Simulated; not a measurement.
# Cu6N2, a composed functional: a self-consistent calculation at fixed positions

Program: an electronic-structure code (development build), plane waves with its own PAW datasets. The cell is a known structure type with other elements put in, at an estimated volume. It was generated, and needn't be a real material.

## Input

Lengths are in Å, energies in eV and positions fractional. Keys for the starting density, mixing and convergence are left out.

```yaml
crystal:
  lattice:
    - [4.80515842, 0.0, 0.0]
    - [-2.40257971, 4.1613925, 0.0]
    - [0.0, 0.0, 4.49016742]
  atoms:
    - { symbol: Cu, position: [0.0, 0.3333, 0.25] }
    - { symbol: Cu, position: [0.6667, 0.6667, 0.25] }
    - { symbol: Cu, position: [0.3333, 0.0, 0.25] }
    - { symbol: Cu, position: [0.6667, 0.0, 0.75] }
    - { symbol: Cu, position: [0.3333, 0.3333, 0.75] }
    - { symbol: Cu, position: [0.0, 0.6667, 0.75] }
    - { symbol: "N", position: [0.0, 0.0, 0.0] }
    - { symbol: "N", position: [0.3333, 0.6667, 0.5] }
kpoints:
  mp_grid: { grid: [4, 4, 4], shift: [0.0, 0.0, 0.5] }
magnetization:
  spin_polarized: false
scf:
  occupations: { method: methfessel_paxton, width: 0.1225 }
  lower_state_search: "off"
hamiltonian:
  pseudopotentials: { kind: paw }
  xc: { exchange: pbe, correlation: pbe }
basis:
  ecutwfc: 420
```

## Result

- Free energy: -40515.4595 eV per cell, -5064.4324 eV per atom (its zero depends on the PAW datasets)
- Energy extrapolated to zero smearing: -40515.4604 eV per cell
- Valence electrons: 124
- k-points at the start of the run: 20
- Spin: not polarised

Electrons near each atom are the smooth valence density's integral over a sphere (radii in Å: Cu 1.40, N 1.02). The spheres may overlap, only waves up to 11 Å⁻¹ are summed, and the values aren't ionic charges.

| Atom | Electrons |
|---|---|
| Cu 1 | 18.89 |
| Cu 2 | 18.89 |
| Cu 3 | 18.89 |
| Cu 4 | 18.89 |
| Cu 5 | 18.89 |
| Cu 6 | 18.89 |
| N 7 | 4.97 |
| N 8 | 4.97 |

Long-wave Fourier components of the smooth valence density, as its integral over the cell times exp(-iG·r), in electrons:

| h k l | d, Å | Re | Im |
|---|---|---|---|
| 0 1 0 | 4.161 | 2.02 | 3.48 |
| 1 0 0 | 4.161 | 2.02 | -3.48 |
| 1 -1 0 | 4.161 | 2.02 | 3.48 |
| 0 1 1 | 3.052 | 5.09 | -2.94 |
| 0 1 -1 | 3.052 | 5.09 | -2.94 |
| 1 0 1 | 3.052 | 5.09 | 2.94 |
| 1 0 -1 | 3.052 | 5.09 | 2.94 |
| 1 -1 1 | 3.052 | 5.09 | -2.94 |
| 1 -1 -1 | 3.052 | 5.09 | -2.94 |
| 1 1 0 | 2.403 | -33.4 | 0.00 |
| 1 -2 0 | 2.403 | -33.4 | 0.00 |
| 2 -1 0 | 2.403 | -33.4 | 0.00 |
| 0 0 2 | 2.245 | -69.4 | 0.00 |
| 1 1 1 | 2.118 | -61.7 | 0.00 |

This state isn't known to be the ground state.
